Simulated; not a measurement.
# Lu2F8Cr2, PBE: a self-consistent calculation at fixed positions

Program: an electronic-structure code (development build), plane waves with its own PAW datasets. The cell is a known structure type with other elements put in, then strained and with its atoms displaced. It was generated, and needn't be a real material.

## Input

Lengths are in Å, energies in eV and positions fractional. Keys for the starting density, mixing and convergence are left out.

```yaml
crystal:
  lattice:
    - [-3.68965, 3.62935, 3.225332]
    - [3.710324, -3.643909, 3.265282]
    - [3.668687, 3.622946, -3.24184]
  atoms:
    - { symbol: Lu, position: [0.997547, 0.994928, 0.001903] }
    - { symbol: Lu, position: [0.74742, 0.24779, 0.49964] }
    - { symbol: F, position: [0.509362, 0.334983, 0.180132] }
    - { symbol: F, position: [0.07832, 0.398277, 0.320689] }
    - { symbol: F, position: [0.152254, 0.333279, 0.821096] }
    - { symbol: F, position: [0.08624, 0.763123, 0.682707] }
    - { symbol: F, position: [0.24198, 0.921069, 0.328526] }
    - { symbol: F, position: [0.674652, 0.493563, 0.818726] }
    - { symbol: F, position: [0.599528, 0.918417, 0.675691] }
    - { symbol: F, position: [0.665215, 0.846064, 0.177] }
    - { symbol: Cr, position: [0.494914, 0.498692, 0.999646] }
    - { symbol: Cr, position: [0.25282, 0.756146, 0.503601] }
kpoints:
  mp_grid: { grid: [4, 4, 4], shift: [0.0, 0.0, 0.0] }
magnetization:
  spin_polarized: false
scf:
  occupations: { method: fermi_dirac }
  lower_state_search: "off"
hamiltonian:
  pseudopotentials: { kind: paw }
  xc: pbe
basis:
  ecutwfc: 420
```

## Result

- Free energy: -42684.8579 eV per cell, -3557.0715 eV per atom (its zero depends on the PAW datasets)
- Energy extrapolated to zero smearing: -42684.6323 eV per cell
- Valence electrons: 134
- k-points at the start of the run: 36
- Spin: not polarised

Electrons near each atom are the smooth valence density's integral over a sphere (radii in Å: Lu 1.40, F 0.96, Cr 1.40). The spheres may overlap, only waves up to 11 Å⁻¹ are summed, and the values aren't ionic charges.

| Atom | Electrons |
|---|---|
| Lu 1 | 22.71 |
| Lu 2 | 22.71 |
| F 3 | 6.82 |
| F 4 | 6.77 |
| F 5 | 6.83 |
| F 6 | 6.81 |
| F 7 | 6.84 |
| F 8 | 6.78 |
| F 9 | 6.82 |
| F 10 | 6.80 |
| Cr 11 | 16.21 |
| Cr 12 | 16.31 |

Long-wave Fourier components of the smooth valence density, as its integral over the cell times exp(-iG·r), in electrons:

| h k l | d, Å | Re | Im |
|---|---|---|---|
| 1 -1 0 | 5.187 | -0.02 | -0.16 |
| 0 0 1 | 5.157 | -0.28 | 0.18 |
| 0 1 0 | 4.889 | 7.35 | -6.01 |
| 1 0 -1 | 4.858 | 7.07 | -6.63 |
| 0 1 -1 | 4.847 | 6.19 | 7.60 |
| 1 0 0 | 4.826 | 6.06 | 6.57 |
| 1 -1 -1 | 3.689 | 67.4 | 1.05 |
| 1 -1 1 | 3.626 | 67.5 | -0.28 |
| 1 1 -1 | 3.245 | -0.05 | 1.53 |
| 1 -2 0 | 2.948 | -2.40 | 0.24 |
| 0 1 1 | 2.932 | -2.84 | -0.68 |
| 2 -1 -1 | 2.930 | -0.77 | -1.99 |
| 1 0 -2 | 2.924 | -1.81 | -1.63 |
| 1 -2 1 | 2.922 | -0.47 | -2.29 |

This state isn't known to be the ground state.
